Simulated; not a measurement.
# O4C4H2Sr2, a composed functional: a self-consistent calculation at fixed positions

Program: an electronic-structure code (development build), plane waves with its own PAW datasets. The cell is a known structure type with other elements put in, then strained and with its atoms displaced. It was generated, and needn't be a real material.

## Input

Lengths are in Å, energies in eV and positions fractional. Keys for the starting density, mixing and convergence are left out.

```yaml
crystal:
  lattice:
    - [3.855945, 0.019943, -0.020612]
    - [1.146253, 5.477054, -0.044866]
    - [0.47395, 1.817597, 7.818572]
  atoms:
    - { symbol: O, position: [0.912822, 0.81897, 0.719687] }
    - { symbol: O, position: [0.104713, 0.193949, 0.27755] }
    - { symbol: O, position: [0.617871, 0.274881, 0.648949] }
    - { symbol: O, position: [0.460298, 0.731082, 0.350992] }
    - { symbol: C, position: [0.79025, 0.047602, 0.73756] }
    - { symbol: C, position: [0.205673, 0.954525, 0.235411] }
    - { symbol: C, position: [0.930499, 0.103156, 0.928552] }
    - { symbol: C, position: [0.040975, 0.887983, 0.072831] }
    - { symbol: H, position: [0.863375, 0.327547, 0.948146] }
    - { symbol: H, position: [0.12031, 0.700457, 0.057686] }
    - { symbol: Sr, position: [0.411203, 0.698293, 0.602067] }
    - { symbol: Sr, position: [0.519166, 0.336449, 0.365026] }
kpoints:
  mp_grid: { grid: [5, 4, 3], shift: [0.0, 0.5, 0.0] }
magnetization:
  spin_polarized: false
scf:
  occupations: { method: fermi_dirac }
  lower_state_search: "off"
hamiltonian:
  pseudopotentials: { kind: paw }
  xc: { exchange: r2scan, correlation: pbesol }
basis:
  ecutwfc: 500
```

## Result

- Free energy: -10442.2781 eV per cell, -870.1898 eV per atom (its zero depends on the PAW datasets)
- Energy extrapolated to zero smearing: -10442.2754 eV per cell
- Valence electrons: 62
- k-points at the start of the run: 30
- Spin: not polarised

Electrons near each atom are the smooth valence density's integral over a sphere (radii in Å: O 0.95, C 1.06, H 0.66, Sr 1.40). The spheres may overlap, only waves up to 11 Å⁻¹ are summed, and the values aren't ionic charges.

| Atom | Electrons |
|---|---|
| O 1 | 6.01 |
| O 2 | 5.89 |
| O 3 | 5.94 |
| O 4 | 5.87 |
| C 5 | 4.82 |
| C 6 | 4.15 |
| C 7 | 3.95 |
| C 8 | 4.22 |
| H 9 | 0.69 |
| H 10 | 0.91 |
| Sr 11 | 8.56 |
| Sr 12 | 8.43 |

Long-wave Fourier components of the smooth valence density, as its integral over the cell times exp(-iG·r), in electrons:

| h k l | d, Å | Re | Im |
|---|---|---|---|
| 0 0 1 | 7.834 | -13.0 | -1.44 |
| 0 1 0 | 5.338 | 7.42 | 0.69 |
| 0 1 1 | 4.944 | 3.06 | 0.37 |
| 0 1 -1 | 4.020 | 12.6 | -2.41 |
| 0 0 2 | 3.917 | -12.3 | -0.78 |
| 1 0 0 | 3.770 | -3.63 | -0.19 |
| 0 1 2 | 3.551 | 1.66 | 0.41 |
| 1 1 0 | 3.425 | 19.1 | 0.00 |
| 1 0 1 | 3.408 | 3.63 | 2.92 |
| 1 0 -1 | 3.387 | 28.3 | -1.60 |
| 1 1 1 | 3.323 | -16.4 | 3.41 |
| 1 1 -1 | 2.980 | 8.68 | -1.57 |
| 0 1 -2 | 2.872 | -10.3 | 3.45 |
| 1 -1 0 | 2.821 | 6.28 | 0.74 |

This state isn't known to be the ground state.
